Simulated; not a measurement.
# Er2As2Cd2O2, r2SCAN: a self-consistent calculation at fixed positions

Program: an electronic-structure code (development build), plane waves with its own PAW datasets. The cell is a known structure type with other elements put in, then strained and with its atoms displaced. It was generated, and needn't be a real material.

## Input

Lengths are in Å, energies in eV and positions fractional. Keys for the starting density, mixing and convergence are left out.

```yaml
crystal:
  lattice:
    - [4.125729, -0.05581, 0.038066]
    - [-0.05581, 4.04036, -0.059999]
    - [0.083308, -0.131311, 8.837289]
  atoms:
    - { symbol: Er, position: [0.253898, 0.264249, 0.1293] }
    - { symbol: Er, position: [0.770123, 0.776917, 0.893797] }
    - { symbol: As, position: [0.241696, 0.237006, 0.680268] }
    - { symbol: As, position: [0.781545, 0.752319, 0.302225] }
    - { symbol: Cd, position: [0.756552, 0.26615, 0.509848] }
    - { symbol: Cd, position: [0.277545, 0.723861, 0.495512] }
    - { symbol: O, position: [0.71999, 0.231561, 0.995533] }
    - { symbol: O, position: [0.282633, 0.721647, 0.004381] }
kpoints:
  mp_grid: { grid: [5, 5, 2], shift: [0.0, 0.5, 0.0] }
magnetization:
  spin_polarized: false
scf:
  occupations: { method: fermi_dirac, width: 0.029 }
  lower_state_search: standard
hamiltonian:
  pseudopotentials: { kind: paw }
  xc: r2scan
basis:
  ecutwfc: 500
```

## Result

- Free energy: -51603.2387 eV per cell, -6450.4048 eV per atom (its zero depends on the PAW datasets)
- Energy extrapolated to zero smearing: -51603.1801 eV per cell
- Valence electrons: 126
- k-points at the start of the run: 26
- Spin: not polarised

Electrons near each atom are the smooth valence density's integral over a sphere (radii in Å: Er 1.40, As 1.40, Cd 1.40, O 0.95). The spheres may overlap, only waves up to 11 Å⁻¹ are summed, and the values aren't ionic charges.

| Atom | Electrons |
|---|---|
| Er 1 | 19.96 |
| Er 2 | 20.09 |
| As 3 | 14.26 |
| As 4 | 14.16 |
| Cd 5 | 19.00 |
| Cd 6 | 19.00 |
| O 7 | 5.75 |
| O 8 | 5.72 |

Long-wave Fourier components of the smooth valence density, as its integral over the cell times exp(-iG·r), in electrons:

| h k l | d, Å | Re | Im |
|---|---|---|---|
| 0 0 1 | 8.833 | -6.26 | -2.16 |
| 0 0 2 | 4.417 | 28.9 | -3.49 |
| 1 0 0 | 4.124 | 0.57 | -0.14 |
| 0 1 0 | 4.038 | -2.05 | -0.34 |
| 1 0 1 | 3.763 | -2.12 | 2.64 |
| 0 1 -1 | 3.714 | 3.31 | -0.79 |
| 1 0 -1 | 3.711 | 2.80 | 2.47 |
| 0 1 1 | 3.632 | 5.44 | 6.06 |
| 1 0 2 | 3.042 | -45.9 | 5.70 |
| 0 1 -2 | 3.025 | 40.5 | -0.71 |
| 1 0 -2 | 2.987 | 35.3 | 0.14 |
| 0 0 3 | 2.944 | -16.3 | 8.14 |
| 0 1 2 | 2.938 | -47.3 | 5.66 |
| 1 -1 0 | 2.925 | 13.7 | 4.36 |

This state isn't known to be the ground state.
